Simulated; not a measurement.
# Pd3Tl3Dy3, PBE: a self-consistent calculation at fixed positions

Program: an electronic-structure code (development build), plane waves with its own PAW datasets. The cell is a slab in vacuum. It was generated, and needn't be a real material.

## Input

Lengths are in Å, energies in eV and positions fractional. Keys for the starting density, mixing and convergence are left out.

```yaml
crystal:
  lattice:
    - [3.808316, 0.0, 0.0]
    - [0.015776, -7.841115, 0.0]
    - [0.0, 0.0, 17.218732]
  atoms:
    - { symbol: Pd, position: [0.513203, 0.752356, 0.190604] }
    - { symbol: Pd, position: [0.02575, 0.258065, 0.333446] }
    - { symbol: Pd, position: [0.010818, 0.256367, 0.069763] }
    - { symbol: Tl, position: [0.035738, 0.615185, 0.297439] }
    - { symbol: Tl, position: [0.994229, 0.6325, 0.100544] }
    - { symbol: Tl, position: [0.994516, 0.994128, 0.194674] }
    - { symbol: Dy, position: [0.466482, 0.947947, 0.030221] }
    - { symbol: Dy, position: [0.482058, 0.965411, 0.361755] }
    - { symbol: Dy, position: [0.49464, 0.331821, 0.199118] }
kpoints:
  mp_grid: { grid: [5, 3, 1], shift: [0.5, 0.0, 0.0] }
magnetization:
  spin_polarized: false
scf:
  occupations: { method: fermi_dirac }
  lower_state_search: "off"
hamiltonian:
  pseudopotentials: { kind: paw }
  xc: pbe
basis:
  ecutwfc: 420
```

## Result

- Free energy: -87057.8938 eV per cell, -9673.0993 eV per atom (its zero depends on the PAW datasets)
- Energy extrapolated to zero smearing: -87056.6414 eV per cell
- Valence electrons: 153
- k-points at the start of the run: 8
- Spin: not polarised

Electrons near each atom are the smooth valence density's integral over a sphere (radii in Å: Pd 1.40, Tl 1.40, Dy 1.40). The spheres may overlap, only waves up to 11 Å⁻¹ are summed, and the values aren't ionic charges.

| Atom | Electrons |
|---|---|
| Pd 1 | 17.50 |
| Pd 2 | 17.18 |
| Pd 3 | 17.16 |
| Tl 4 | 11.33 |
| Tl 5 | 11.42 |
| Tl 6 | 11.43 |
| Dy 7 | 17.83 |
| Dy 8 | 17.83 |
| Dy 9 | 17.87 |

Long-wave Fourier components of the smooth valence density, as the integral over the cell of the density times exp(-iG·r), in electrons:

| h k l | d, Å | Re | Im |
|---|---|---|---|
| 0 0 1 | 17.219 | 37.3 | -108 |
| 0 0 2 | 8.609 | -26.3 | -21.9 |
| 0 1 0 | 7.841 | 19.8 | -6.30 |
| 0 1 1 | 7.136 | -1.44 | -3.21 |
| 0 1 -1 | 7.136 | 6.90 | 7.83 |
| 0 1 2 | 5.797 | 20.6 | 9.22 |
| 0 1 -2 | 5.797 | 9.18 | -11.8 |
| 0 0 3 | 5.740 | 16.6 | -14.8 |
| 0 1 3 | 4.631 | 13.8 | -24.3 |
| 0 1 -3 | 4.631 | 25.3 | 2.57 |
| 0 0 4 | 4.305 | -10.3 | -18.5 |
| 0 2 0 | 3.921 | -14.9 | 14.0 |
| 0 2 1 | 3.823 | -0.42 | 21.5 |
| 0 2 -1 | 3.823 | -15.8 | -11.6 |

This state isn't known to be the ground state. Spin polarisation was switched off, and a magnetic state may lie much lower.
